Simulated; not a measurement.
# Br8Pa2, a composed functional: a self-consistent calculation at fixed positions

Program: an electronic-structure code (development build), plane waves with its own PAW datasets. The cell matches entry 1527192 of the Crystallography Open Database, at 1.029 times its volume per atom.

## Input

Lengths are in Å, energies in eV and positions fractional. Keys for the starting density, mixing and convergence are left out.

```yaml
crystal:
  lattice:
    - [-4.453848, 4.453848, 4.016236]
    - [4.453848, -4.453848, 4.016236]
    - [4.453848, 4.453848, -4.016236]
  atoms:
    - { symbol: Br, position: [0.361, 0.804, 0.557] }
    - { symbol: Br, position: [0.804, 0.747, 0.443] }
    - { symbol: Br, position: [0.747, 0.804, 0.943] }
    - { symbol: Br, position: [0.804, 0.361, 0.057] }
    - { symbol: Br, position: [0.639, 0.196, 0.443] }
    - { symbol: Br, position: [0.196, 0.639, 0.943] }
    - { symbol: Br, position: [0.253, 0.196, 0.057] }
    - { symbol: Br, position: [0.196, 0.253, 0.557] }
    - { symbol: Pa, position: [0.125, 0.875, 0.25] }
    - { symbol: Pa, position: [0.875, 0.125, 0.75] }
kpoints:
  mp_grid: { grid: [2, 2, 2], shift: [0, 0, 0] }
magnetization:
  spin_polarized: false
scf:
  occupations: { method: fermi_dirac }
hamiltonian:
  pseudopotentials: { kind: paw }
  xc: { preset: r2scan0, exx: 0.293 }
basis:
  ecutwfc: 500
```

## Result

The hybrid ran on the mesh above. Its free energy and density were then corrected to a 3×3×3 mesh, by adding the change that an r2SCAN run showed between the two meshes.

- Free energy: -49658.1526 eV per cell, -4965.8153 eV per atom (its zero depends on the PAW datasets)
- Valence electrons: 82
- k-points at the start of the run: 4
- Spin: not polarised

Electrons near each atom are the smooth valence density's integral over a sphere (radii in Å: Br 1.40, Pa 1.40). The spheres may overlap, only waves up to 11 Å⁻¹ are summed, and the values aren't ionic charges.

| Atom | Electrons |
|---|---|
| Br 1 | 6.17 |
| Br 2 | 6.17 |
| Br 3 | 6.17 |
| Br 4 | 6.17 |
| Br 5 | 6.17 |
| Br 6 | 6.17 |
| Br 7 | 6.17 |
| Br 8 | 6.17 |
| Pa 9 | 9.48 |
| Pa 10 | 9.48 |

Long-wave Fourier components of the smooth valence density, as its integral over the cell times exp(-iG·r), in electrons:

| h k l | d, Å | Re | Im |
|---|---|---|---|
| 0 1 0 | 5.965 | 13.4 | 0.00 |
| 0 1 -1 | 5.965 | -13.4 | 0.00 |
| 1 0 0 | 5.965 | 13.4 | 0.00 |
| 1 0 -1 | 5.965 | 13.4 | 0.00 |
| 1 -1 1 | 4.454 | -19.5 | 0.00 |
| 1 -1 -1 | 4.454 | 19.5 | 0.00 |
| 0 1 1 | 3.569 | -0.31 | 0.00 |
| 0 1 -2 | 3.569 | 0.31 | 0.00 |
| 1 0 1 | 3.569 | 0.31 | 0.00 |
| 1 0 -2 | 3.569 | 0.31 | 0.00 |
| 1 -2 0 | 3.569 | 0.31 | 0.00 |
| 1 -2 1 | 3.569 | 0.31 | 0.00 |
| 2 -1 0 | 3.569 | 0.31 | 0.00 |
| 2 -1 -1 | 3.569 | -0.31 | 0.00 |

This state isn't known to be the ground state.
